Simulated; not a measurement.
# Tb2As4Cu2, PBE: a self-consistent calculation at fixed positions

Program: an electronic-structure code (development build), plane waves with its own PAW datasets. The cell is disordered. It was generated, and needn't be a real material.

## Input

Lengths are in Å, energies in eV and positions fractional. Keys for the starting density, mixing and convergence are left out.

```yaml
crystal:
  lattice:
    - [5.565152, -0.2262, 0.27295]
    - [0.70932, 6.344188, -1.214662]
    - [1.209971, -0.644395, 4.903465]
  atoms:
    - { symbol: Tb, position: [0.475263, 0.457043, 0.677788] }
    - { symbol: Tb, position: [0.365757, 0.811416, 0.332868] }
    - { symbol: As, position: [0.886665, 0.213679, 0.824581] }
    - { symbol: As, position: [0.118365, 0.857786, 0.923346] }
    - { symbol: As, position: [0.784436, 0.050611, 0.350271] }
    - { symbol: As, position: [0.044945, 0.450389, 0.458159] }
    - { symbol: Cu, position: [0.431769, 0.184101, 0.089034] }
    - { symbol: Cu, position: [0.77739, 0.825523, 0.683597] }
kpoints:
  mp_grid: { grid: [4, 3, 4], shift: [0.0, 0.0, 0.5] }
magnetization:
  spin_polarized: false
scf:
  occupations: { method: fermi_dirac }
  lower_state_search: "off"
hamiltonian:
  pseudopotentials: { kind: paw }
  xc: pbe
basis:
  ecutwfc: 420
```

## Result

- Free energy: -52553.7210 eV per cell, -6569.2151 eV per atom (its zero depends on the PAW datasets)
- Energy extrapolated to zero smearing: -52552.9114 eV per cell
- Valence electrons: 136
- k-points at the start of the run: 24
- Spin: not polarised

Electrons near each atom are the smooth valence density's integral over a sphere (radii in Å: Tb 1.40, As 1.40, Cu 1.40). The spheres may overlap, only waves up to 11 Å⁻¹ are summed, and the values aren't ionic charges.

| Atom | Electrons |
|---|---|
| Tb 1 | 16.98 |
| Tb 2 | 16.94 |
| As 3 | 14.00 |
| As 4 | 14.20 |
| As 5 | 14.22 |
| As 6 | 14.03 |
| Cu 7 | 18.40 |
| Cu 8 | 18.57 |

Long-wave Fourier components of the smooth valence density, as its integral over the cell times exp(-iG·r), in electrons:

| h k l | d, Å | Re | Im |
|---|---|---|---|
| 0 1 0 | 6.169 | 16.9 | -0.49 |
| 1 0 0 | 5.275 | -4.17 | 4.34 |
| 0 0 1 | 4.635 | -9.31 | 10.5 |
| 0 1 -1 | 4.419 | 22.7 | -0.53 |
| 1 1 0 | 4.351 | 9.88 | 18.7 |
| 1 0 1 | 4.212 | -23.9 | -0.33 |
| 1 -1 1 | 3.768 | 0.86 | -0.20 |
| 1 -1 0 | 3.737 | -0.82 | 8.20 |
| 0 1 1 | 3.255 | 11.1 | -25.6 |
| 1 1 1 | 3.247 | 2.83 | 12.9 |
| 1 1 -1 | 3.103 | 12.4 | -9.37 |
| 0 2 0 | 3.085 | -11.8 | 21.0 |
| 0 2 -1 | 3.037 | -5.17 | -12.2 |
| 1 0 -1 | 3.035 | 13.9 | -23.7 |

This state isn't known to be the ground state.
